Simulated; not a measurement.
# Cu8Ba2As4, PBE: a self-consistent calculation at fixed positions

Program: an electronic-structure code (development build), plane waves with its own PAW datasets. The cell is strained, with displaced atoms. It was generated, and needn't be a real material.

## Input

Lengths are in Å, energies in eV and positions fractional. Keys for the starting density, mixing and convergence are left out.

```yaml
crystal:
  lattice:
    - [6.351508, 3.619165, 0.000357]
    - [-2.13534, 3.650638, -0.006756]
    - [0.015938, -2.439588, 8.111676]
  atoms:
    - { symbol: Cu, position: [0.090173, 0.283557, 0.45274] }
    - { symbol: Cu, position: [0.562465, 0.723456, 0.415757] }
    - { symbol: Cu, position: [0.438734, 0.297575, 0.561089] }
    - { symbol: Cu, position: [0.958788, 0.797163, 0.573362] }
    - { symbol: Cu, position: [0.243812, 0.672047, 0.343294] }
    - { symbol: Cu, position: [0.711857, 0.202092, 0.331062] }
    - { symbol: Cu, position: [0.26833, 0.780763, 0.661324] }
    - { symbol: Cu, position: [0.786649, 0.331841, 0.675852] }
    - { symbol: Ba, position: [0.98764, 0.996032, 0.969856] }
    - { symbol: Ba, position: [0.478453, 0.475507, 0.990912] }
    - { symbol: As, position: [0.112783, 0.40284, 0.735487] }
    - { symbol: As, position: [0.59257, 0.834776, 0.730169] }
    - { symbol: As, position: [0.375497, 0.106848, 0.267492] }
    - { symbol: As, position: [0.893363, 0.628893, 0.278951] }
kpoints:
  mp_grid: { grid: [3, 5, 3], shift: [0.5, 0.5, 0.0] }
magnetization:
  spin_polarized: false
scf:
  occupations: { method: fermi_dirac }
  lower_state_search: "off"
hamiltonian:
  pseudopotentials: { kind: paw }
  xc: pbe
basis:
  ecutwfc: 420
```

## Result

- Free energy: -84328.4615 eV per cell, -6023.4615 eV per atom (its zero depends on the PAW datasets)
- Energy extrapolated to zero smearing: -84328.4096 eV per cell
- Valence electrons: 232
- k-points at the start of the run: 23
- Spin: not polarised

Electrons near each atom are the smooth valence density's integral over a sphere (radii in Å: Cu 1.40, Ba 1.40, As 1.40). The spheres may overlap, only waves up to 11 Å⁻¹ are summed, and the values aren't ionic charges.

| Atom | Electrons |
|---|---|
| Cu 1 | 18.77 |
| Cu 2 | 18.70 |
| Cu 3 | 18.72 |
| Cu 4 | 18.74 |
| Cu 5 | 18.79 |
| Cu 6 | 18.61 |
| Cu 7 | 19.00 |
| Cu 8 | 18.64 |
| Ba 9 | 7.44 |
| Ba 10 | 7.43 |
| As 11 | 14.48 |
| As 12 | 14.26 |
| As 13 | 14.31 |
| As 14 | 14.19 |

Long-wave Fourier components of the smooth valence density, as its integral over the cell times exp(-iG·r), in electrons:

| h k l | d, Å | Re | Im |
|---|---|---|---|
| 0 0 1 | 8.108 | -93.6 | 3.28 |
| 1 0 0 | 7.229 | -2.24 | -8.80 |
| 1 0 -1 | 5.844 | -0.86 | -2.14 |
| 1 0 1 | 5.037 | 1.20 | 16.2 |
| 0 1 -1 | 4.095 | 12.6 | 1.15 |
| 0 1 0 | 4.089 | -16.4 | 4.77 |
| 0 0 2 | 4.054 | -24.6 | 4.54 |
| 1 0 -2 | 3.784 | 5.29 | -0.21 |
| 1 -1 0 | 3.636 | -23.9 | 4.65 |
| 2 0 0 | 3.614 | 1.59 | -1.81 |
| 1 1 -1 | 3.604 | -5.80 | -10.2 |
| 1 -1 1 | 3.524 | -0.12 | -1.47 |
| 2 0 -1 | 3.500 | -10.1 | -0.76 |
| 1 1 0 | 3.487 | 3.52 | 3.63 |

This state isn't known to be the ground state.
